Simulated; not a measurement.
# Ho2Ta4, r2SCAN +U: a self-consistent calculation at fixed positions

Program: an electronic-structure code (development build), plane waves with its own PAW datasets. The cell is a known structure type with other elements put in, at an estimated volume. It was generated, and needn't be a real material.

## Input

Lengths are in Å, energies in eV and positions fractional. Keys for the starting density, mixing and convergence are left out.

```yaml
crystal:
  lattice:
    - [0.0, 3.913948, 3.913948]
    - [3.913948, 0.0, 3.913948]
    - [3.913948, 3.913948, 0.0]
  atoms:
    - { symbol: Ho, position: [0.0, 0.0, 0.0] }
    - { symbol: Ho, position: [0.25, 0.25, 0.25] }
    - { symbol: Ta, position: [0.625, 0.625, 0.625] }
    - { symbol: Ta, position: [0.125, 0.625, 0.625] }
    - { symbol: Ta, position: [0.625, 0.625, 0.125] }
    - { symbol: Ta, position: [0.625, 0.125, 0.625] }
kpoints:
  mp_grid: { grid: [4, 4, 4], shift: [0.0, 0.0, 0.0] }
magnetization:
  spin_polarized: false
scf:
  occupations: { method: gaussian, width: 0.0505 }
hamiltonian:
  pseudopotentials: { kind: paw }
  xc: r2scan
  hubbard:
    projectors: all-electron-ortho-atomic
    sites: [{ species: Ho, l: f, u_eff: 2.54 }]
basis:
  ecutwfc: 500
```

## Result

- Free energy: -62427.9028 eV per cell, -10404.6505 eV per atom (its zero depends on the PAW datasets)
- Energy extrapolated to zero smearing: -62427.8901 eV per cell
- Valence electrons: 94
- k-points at the start of the run: 36 (the crystal's symmetry wasn't imposed)
- Spin: not polarised

Electrons near each atom are the smooth valence density's integral over a sphere (radii in Å: Ho 1.40, Ta 1.40). The spheres may overlap, only waves up to 11 Å⁻¹ are summed, and the values aren't ionic charges.

| Atom | Electrons |
|---|---|
| Ho 1 | 19.03 |
| Ho 2 | 19.03 |
| Ta 3 | 11.53 |
| Ta 4 | 11.53 |
| Ta 5 | 11.53 |
| Ta 6 | 11.53 |

Eigenvalues of the Hubbard occupation matrices (for one spin):

- Ho 1 4f: 0.02 0.15 0.99 0.99 1.00 1.00 1.00
- Ho 2 4f: 0.02 0.15 0.99 0.99 1.00 1.00 1.00

Long-wave Fourier components of the smooth valence density, as its integral over the cell times exp(-iG·r), in electrons:

| h k l | d, Å | Re | Im |
|---|---|---|---|
| 0 0 1 | 4.519 | 3.40 | -3.40 |
| 0 1 0 | 4.519 | 3.40 | -3.40 |
| 1 0 0 | 4.519 | 3.40 | -3.40 |
| 1 1 1 | 4.519 | 3.40 | 3.40 |
| 0 1 -1 | 2.768 | 25.5 | 0.00 |
| 1 0 -1 | 2.768 | 25.5 | 0.00 |
| 1 1 2 | 2.768 | 25.5 | 0.00 |
| 1 2 1 | 2.768 | 25.5 | 0.00 |
| 1 -1 0 | 2.768 | 25.5 | 0.00 |
| 2 1 1 | 2.768 | 25.6 | 0.00 |
| 1 1 -1 | 2.360 | 17.7 | -17.7 |
| 1 2 0 | 2.360 | 17.7 | 17.7 |
| 2 1 0 | 2.360 | 17.7 | 17.7 |
| 2 2 1 | 2.360 | 17.7 | -17.7 |

This state isn't known to be the ground state.
